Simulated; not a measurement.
# Au2F12CaO, PBE: a self-consistent calculation at fixed positions

Program: an electronic-structure code (development build), plane waves with its own PAW datasets. The cell is a crystal's, with a point defect. It was generated, and needn't be a real material.

## Input

Lengths are in Å, energies in eV and positions fractional. Keys for the starting density, mixing and convergence are left out.

```yaml
crystal:
  lattice:
    - [5.141801, 0.006916, -0.005197]
    - [0.006916, 5.07497, 0.026087]
    - [-0.008727, 0.043805, 8.453618]
  atoms:
    - { symbol: Au, position: [0.967992, 0.54718, 0.292158] }
    - { symbol: Au, position: [0.493183, 0.03958, 0.715363] }
    - { symbol: F, position: [0.250569, 0.788459, 0.312017] }
    - { symbol: F, position: [0.781952, 0.776099, 0.706542] }
    - { symbol: F, position: [0.749611, 0.208614, 0.25447] }
    - { symbol: F, position: [0.227927, 0.30595, 0.697045] }
    - { symbol: F, position: [0.995508, 0.551111, 0.030455] }
    - { symbol: F, position: [0.508979, 0.020353, 0.946751] }
    - { symbol: F, position: [0.973337, 0.505508, 0.472006] }
    - { symbol: F, position: [0.504644, 0.969436, 0.522127] }
    - { symbol: Ca, position: [0.992595, 0.978577, 0.005202] }
    - { symbol: F, position: [0.248623, 0.215609, 0.31487] }
    - { symbol: F, position: [0.288288, 0.730233, 0.730814] }
    - { symbol: F, position: [0.759048, 0.741542, 0.270542] }
    - { symbol: F, position: [0.726903, 0.262797, 0.719614] }
    - { symbol: O, position: [0.498058, 0.58956, 0.082735] }
kpoints:
  mp_grid: { grid: [4, 4, 2], shift: [0.0, 0.0, 0.5] }
magnetization:
  spin_polarized: false
scf:
  occupations: { method: fermi_dirac }
  lower_state_search: "off"
hamiltonian:
  pseudopotentials: { kind: paw }
  xc: pbe
total_charge: -2
basis:
  ecutwfc: 420
```

## Result

- Free energy: -38340.4710 eV per cell, -2396.2794 eV per atom (its zero depends on the PAW datasets)
- Energy extrapolated to zero smearing: -38340.2702 eV per cell
- Valence electrons: 140
- k-points at the start of the run: 16
- Spin: not polarised

Electrons near each atom are the smooth valence density's integral over a sphere (radii in Å: Au 1.40, F 0.96, Ca 1.40, O 0.95). The spheres may overlap, only waves up to 11 Å⁻¹ are summed, and the values aren't ionic charges.

| Atom | Electrons |
|---|---|
| Au 1 | 21.53 |
| Au 2 | 20.16 |
| F 3 | 6.72 |
| F 4 | 6.70 |
| F 5 | 6.67 |
| F 6 | 6.72 |
| F 7 | 6.70 |
| F 8 | 6.74 |
| F 9 | 7.27 |
| F 10 | 6.95 |
| Ca 11 | 8.31 |
| F 12 | 6.65 |
| F 13 | 6.75 |
| F 14 | 7.53 |
| F 15 | 7.00 |
| O 16 | 5.32 |

Long-wave Fourier components of the smooth valence density, as its integral over the cell times exp(-iG·r), in electrons:

| h k l | d, Å | Re | Im |
|---|---|---|---|
| 0 0 1 | 8.453 | -7.28 | -2.03 |
| 1 0 0 | 5.142 | 1.58 | 4.34 |
| 0 1 0 | 5.075 | 4.86 | 7.68 |
| 1 0 -1 | 4.397 | -2.35 | 34.2 |
| 1 0 1 | 4.389 | 5.92 | -28.5 |
| 0 1 1 | 4.371 | 11.9 | 31.0 |
| 0 1 -1 | 4.331 | -5.79 | -24.6 |
| 0 0 2 | 4.227 | -36.3 | -1.92 |
| 1 1 0 | 3.617 | -38.2 | 5.49 |
| 1 -1 0 | 3.607 | -36.5 | -8.56 |
| 1 1 1 | 3.332 | 11.6 | 0.53 |
| 1 -1 -1 | 3.328 | 19.0 | 6.10 |
| 1 1 -1 | 3.318 | 24.0 | 4.41 |
| 1 -1 1 | 3.307 | 6.64 | -2.62 |

This state isn't known to be the ground state.
